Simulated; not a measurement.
# Tm2Si4Ru4, PBE: a self-consistent calculation at fixed positions

Program: an electronic-structure code (development build), plane waves with its own PAW datasets. The cell is a slab in vacuum. It was generated, and needn't be a real material.

## Input

Lengths are in Å, energies in eV and positions fractional. Keys for the starting density, mixing and convergence are left out.

```yaml
crystal:
  lattice:
    - [5.539849, 0.0, 0.0]
    - [1.531585, -3.824145, 0.0]
    - [0.0, 0.0, 15.716977]
  atoms:
    - { symbol: Tm, position: [0.148352, 0.947557, 0.131837] }
    - { symbol: Tm, position: [0.471919, 0.816102, 0.3559] }
    - { symbol: Si, position: [0.544627, 0.180309, 0.204897] }
    - { symbol: Si, position: [0.845737, 0.047915, 0.443866] }
    - { symbol: Si, position: [0.760418, 0.63179, 0.014917] }
    - { symbol: Si, position: [0.158881, 0.405234, 0.254742] }
    - { symbol: Ru, position: [0.605029, 0.169184, 0.039342] }
    - { symbol: Ru, position: [0.931593, 0.029089, 0.289401] }
    - { symbol: Ru, position: [0.757784, 0.604528, 0.155629] }
    - { symbol: Ru, position: [0.0016, 0.535994, 0.406086] }
kpoints:
  mp_grid: { grid: [4, 5, 1], shift: [0.0, 0.5, 0.0] }
magnetization:
  spin_polarized: false
scf:
  occupations: { method: fermi_dirac }
  lower_state_search: "off"
hamiltonian:
  pseudopotentials: { kind: paw }
  xc: pbe
basis:
  ecutwfc: 420
```

## Result

- Free energy: -51880.4036 eV per cell, -5188.0404 eV per atom (its zero depends on the PAW datasets)
- Energy extrapolated to zero smearing: -51879.9359 eV per cell
- Valence electrons: 126
- k-points at the start of the run: 11
- Spin: not polarised

Electrons near each atom are the smooth valence density's integral over a sphere (radii in Å: Tm 1.40, Si 1.40, Ru 1.40). The spheres may overlap, only waves up to 11 Å⁻¹ are summed, and the values aren't ionic charges.

| Atom | Electrons |
|---|---|
| Tm 1 | 21.00 |
| Tm 2 | 20.89 |
| Si 3 | 3.98 |
| Si 4 | 3.88 |
| Si 5 | 4.05 |
| Si 6 | 4.04 |
| Ru 7 | 15.33 |
| Ru 8 | 15.47 |
| Ru 9 | 15.46 |
| Ru 10 | 15.46 |

Long-wave Fourier components of the smooth valence density, as the integral over the cell of the density times exp(-iG·r), in electrons:

| h k l | d, Å | Re | Im |
|---|---|---|---|
| 0 0 1 | 15.717 | 9.60 | -84.3 |
| 0 0 2 | 7.859 | -7.31 | -0.66 |
| 0 0 3 | 5.239 | 10.3 | -33.9 |
| 1 0 0 | 5.143 | 8.59 | 11.1 |
| 1 0 1 | 4.888 | -2.36 | -3.62 |
| 1 0 -1 | 4.888 | -9.18 | 16.2 |
| 1 0 2 | 4.303 | -8.25 | -1.45 |
| 1 0 -2 | 4.303 | -9.66 | 10.4 |
| 0 0 4 | 3.929 | -33.0 | -5.87 |
| 0 1 0 | 3.824 | 20.4 | 17.7 |
| 1 1 0 | 3.824 | 2.60 | -16.6 |
| 0 1 1 | 3.716 | 28.4 | -28.4 |
| 0 1 -1 | 3.716 | -5.62 | 3.93 |
| 1 1 1 | 3.716 | -4.57 | 0.65 |

This state isn't known to be the ground state. Spin polarisation was switched off, and a magnetic state may lie much lower.
